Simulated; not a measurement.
# Ni6Ce4, PBE: a self-consistent calculation at fixed positions

Program: an electronic-structure code (development build), plane waves with its own PAW datasets. The cell is a known structure type with other elements put in, then strained and with its atoms displaced. It was generated, and needn't be a real material.

## Input

Lengths are in Å, energies in eV and positions fractional. Keys for the starting density, mixing and convergence are left out.

```yaml
crystal:
  lattice:
    - [5.068939, 0.002982, -0.006239]
    - [2.531632, -4.81802, -0.003846]
    - [0.009647, -0.00118, -7.847]
  atoms:
    - { symbol: Ni, position: [0.659974, 0.166597, 0.760288] }
    - { symbol: Ni, position: [0.860519, 0.835083, 0.264805] }
    - { symbol: Ni, position: [0.318143, 0.849402, 0.245755] }
    - { symbol: Ni, position: [0.188593, 0.169822, 0.755521] }
    - { symbol: Ni, position: [0.995274, 0.999645, 0.009582] }
    - { symbol: Ni, position: [0.504657, 0.999434, 0.51235] }
    - { symbol: Ce, position: [0.650516, 0.710741, 0.919504] }
    - { symbol: Ce, position: [0.837819, 0.320471, 0.413473] }
    - { symbol: Ce, position: [0.374244, 0.297356, 0.108754] }
    - { symbol: Ce, position: [0.158603, 0.701687, 0.598529] }
kpoints:
  mp_grid: { grid: [4, 4, 3], shift: [0.0, 0.0, 0.0] }
magnetization:
  spin_polarized: false
scf:
  occupations: { method: fermi_dirac }
  lower_state_search: "off"
hamiltonian:
  pseudopotentials: { kind: paw }
  xc: pbe
basis:
  ecutwfc: 420
```

## Result

- Free energy: -61343.7300 eV per cell, -6134.3730 eV per atom (its zero depends on the PAW datasets)
- Energy extrapolated to zero smearing: -61343.2758 eV per cell
- Valence electrons: 156
- k-points at the start of the run: 26
- Spin: not polarised

Electrons near each atom are the smooth valence density's integral over a sphere (radii in Å: Ni 1.38, Ce 1.40). The spheres may overlap, only waves up to 11 Å⁻¹ are summed, and the values aren't ionic charges.

| Atom | Electrons |
|---|---|
| Ni 1 | 17.75 |
| Ni 2 | 17.77 |
| Ni 3 | 17.78 |
| Ni 4 | 17.72 |
| Ni 5 | 17.70 |
| Ni 6 | 17.66 |
| Ce 7 | 9.42 |
| Ce 8 | 9.42 |
| Ce 9 | 9.43 |
| Ce 10 | 9.42 |

Long-wave Fourier components of the smooth valence density, as its integral over the cell times exp(-iG·r), in electrons:

| h k l | d, Å | Re | Im |
|---|---|---|---|
| 0 0 1 | 7.847 | 0.39 | -0.53 |
| 0 1 0 | 4.819 | 55.4 | -0.51 |
| 1 0 0 | 4.489 | -0.67 | -1.74 |
| 1 1 0 | 4.484 | 0.38 | 4.16 |
| 0 1 1 | 4.107 | 39.4 | -2.17 |
| 0 1 -1 | 4.106 | -36.4 | -0.93 |
| 0 0 2 | 3.924 | -20.1 | -0.42 |
| 1 0 1 | 3.900 | 15.6 | -6.85 |
| 1 1 1 | 3.897 | 18.1 | -6.99 |
| 1 0 -1 | 3.893 | 16.3 | 6.15 |
| 1 1 -1 | 3.889 | 18.7 | 6.13 |
| 0 1 2 | 3.043 | -2.84 | 0.47 |
| 0 1 -2 | 3.042 | -3.89 | 3.79 |
| 1 0 2 | 2.957 | -16.9 | 8.29 |

This state isn't known to be the ground state.
